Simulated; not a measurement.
# Ga4P4, PBEsol: a self-consistent calculation at fixed positions

Program: an electronic-structure code (development build), plane waves with its own PAW datasets. The cell is disordered. It was generated, and needn't be a real material.

## Input

Lengths are in Å, energies in eV and positions fractional. Keys for the starting density, mixing and convergence are left out.

```yaml
crystal:
  lattice:
    - [5.69846, 0.556574, 1.344687]
    - [-0.319714, 5.340621, 0.143637]
    - [0.212537, 0.499071, 5.563091]
  atoms:
    - { symbol: Ga, position: [0.42018, 0.549499, 0.503915] }
    - { symbol: Ga, position: [0.876537, 0.69207, 0.190389] }
    - { symbol: Ga, position: [0.982857, 0.820632, 0.661413] }
    - { symbol: Ga, position: [0.126381, 0.226195, 0.889662] }
    - { symbol: P, position: [0.373413, 0.914541, 0.144234] }
    - { symbol: P, position: [0.085493, 0.278373, 0.388594] }
    - { symbol: P, position: [0.714881, 0.387048, 0.788045] }
    - { symbol: P, position: [0.698112, 0.176506, 0.256304] }
kpoints:
  mp_grid: { grid: [3, 4, 4], shift: [0.0, 0.5, 0.5] }
magnetization:
  spin_polarized: false
scf:
  occupations: { method: fermi_dirac }
  lower_state_search: "off"
hamiltonian:
  pseudopotentials: { kind: paw }
  xc: pbesol
basis:
  ecutwfc: 420
```

## Result

- Free energy: -17929.6721 eV per cell, -2241.2090 eV per atom (its zero depends on the PAW datasets)
- Energy extrapolated to zero smearing: -17929.5961 eV per cell
- Valence electrons: 72
- k-points at the start of the run: 24
- Spin: not polarised

Electrons near each atom are the smooth valence density's integral over a sphere (radii in Å: Ga 1.40, P 1.39). The spheres may overlap, only waves up to 11 Å⁻¹ are summed, and the values aren't ionic charges.

| Atom | Electrons |
|---|---|
| Ga 1 | 11.82 |
| Ga 2 | 11.76 |
| Ga 3 | 11.72 |
| Ga 4 | 11.82 |
| P 5 | 4.09 |
| P 6 | 4.22 |
| P 7 | 4.09 |
| P 8 | 4.15 |

Long-wave Fourier components of the smooth valence density, as its integral over the cell times exp(-iG·r), in electrons:

| h k l | d, Å | Re | Im |
|---|---|---|---|
| 1 0 0 | 5.658 | 16.1 | -1.87 |
| 0 0 1 | 5.347 | -4.25 | 1.38 |
| 0 1 0 | 5.317 | -6.92 | 5.85 |
| 1 0 1 | 4.547 | 17.1 | 8.72 |
| 0 1 1 | 3.988 | 14.7 | -6.63 |
| 1 1 0 | 3.898 | -0.38 | 3.36 |
| 1 -1 0 | 3.851 | 19.1 | -4.79 |
| 1 1 1 | 3.640 | -17.0 | -2.65 |
| 0 1 -1 | 3.585 | 2.09 | -13.0 |
| 1 0 -1 | 3.449 | 0.66 | -4.49 |
| 1 -1 1 | 3.297 | -5.85 | 4.20 |
| 1 -1 -1 | 2.978 | -0.94 | -10.5 |
| 2 0 1 | 2.837 | 1.91 | -3.45 |
| 2 0 0 | 2.829 | 11.5 | 7.89 |

This state isn't known to be the ground state.
